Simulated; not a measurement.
# PrBr2, a composed functional: a self-consistent calculation at fixed positions

Program: an electronic-structure code (development build), plane waves with its own PAW datasets. The system is an isolated atom, molecule or cluster in a periodic box.

## Input

Lengths are in Å, energies in eV and positions fractional. Keys for the starting density, mixing and convergence are left out.

```yaml
crystal:
  lattice:
    - [13.178325, 0.0, 0.0]
    - [0.0, 9.866124, 0.0]
    - [0.0, 0.0, 14.755086]
  atoms:
    - { symbol: Pr, position: [0.502692605, 0.509371753, 0.50329457], spin: 2 }
    - { symbol: Br, position: [0.63770513, 0.516077468, 0.676420769] }
    - { symbol: Br, position: [0.36229487, 0.483922532, 0.323579231] }
kpoints:
  mp_grid: { grid: [1, 1, 1], shift: [0.0, 0.0, 0.0] }
magnetization:
  spin_polarized: true
scf:
  occupations: { method: fermi_dirac }
hamiltonian:
  pseudopotentials: { kind: paw }
  xc: { exchange: r2scan, correlation: pbe }
basis:
  ecutwfc: 500
```

## Result

- Free energy: -12535.3595 eV per cell, -4178.4532 eV per atom (its zero depends on the PAW datasets)
- Energy extrapolated to zero smearing: -12535.3428 eV per cell
- Valence electrons: 27
- k-points at the start of the run: 1
- Spin: collinear
- Total spin moment of the cell: about 3.0 μB

Electrons near each atom are the smooth valence density's integral over a sphere (radii in Å: Pr 1.40, Br 1.40). The spheres may overlap, only waves up to 11 Å⁻¹ are summed, and the values aren't ionic charges. The spin moments are the program's own, from other spheres that don't overlap.

| Atom | Electrons | Spin moment, μB |
|---|---|---|
| Pr 1 | 10.47 | 2.91 |
| Br 2 | 6.07 | -0.02 |
| Br 3 | 6.06 | -0.02 |

Long-wave Fourier components of the smooth valence density, as its integral over the cell times exp(-iG·r), in electrons:

| h k l | d, Å | Re | Im |
|---|---|---|---|
| 0 0 1 | 14.755 | -18.0 | 0.21 |
| 1 0 0 | 13.178 | -20.8 | 0.17 |
| 0 1 0 | 9.866 | -24.8 | 0.65 |
| 1 0 1 | 9.829 | 5.56 | -0.39 |
| 1 0 -1 | 9.829 | 24.5 | 0.04 |
| 0 1 1 | 8.202 | 15.4 | -0.82 |
| 0 1 -1 | 8.202 | 17.9 | -0.42 |
| 1 1 0 | 7.898 | 18.1 | -0.79 |
| 1 -1 0 | 7.898 | 20.2 | 0.46 |
| 0 0 2 | 7.378 | 2.66 | -0.41 |
| 1 1 1 | 6.963 | -4.18 | 0.96 |
| 1 1 -1 | 6.963 | -22.8 | 0.57 |
| 1 -1 1 | 6.963 | -6.61 | -0.23 |
| 1 -1 -1 | 6.963 | -22.2 | -0.64 |

This state isn't known to be the ground state.
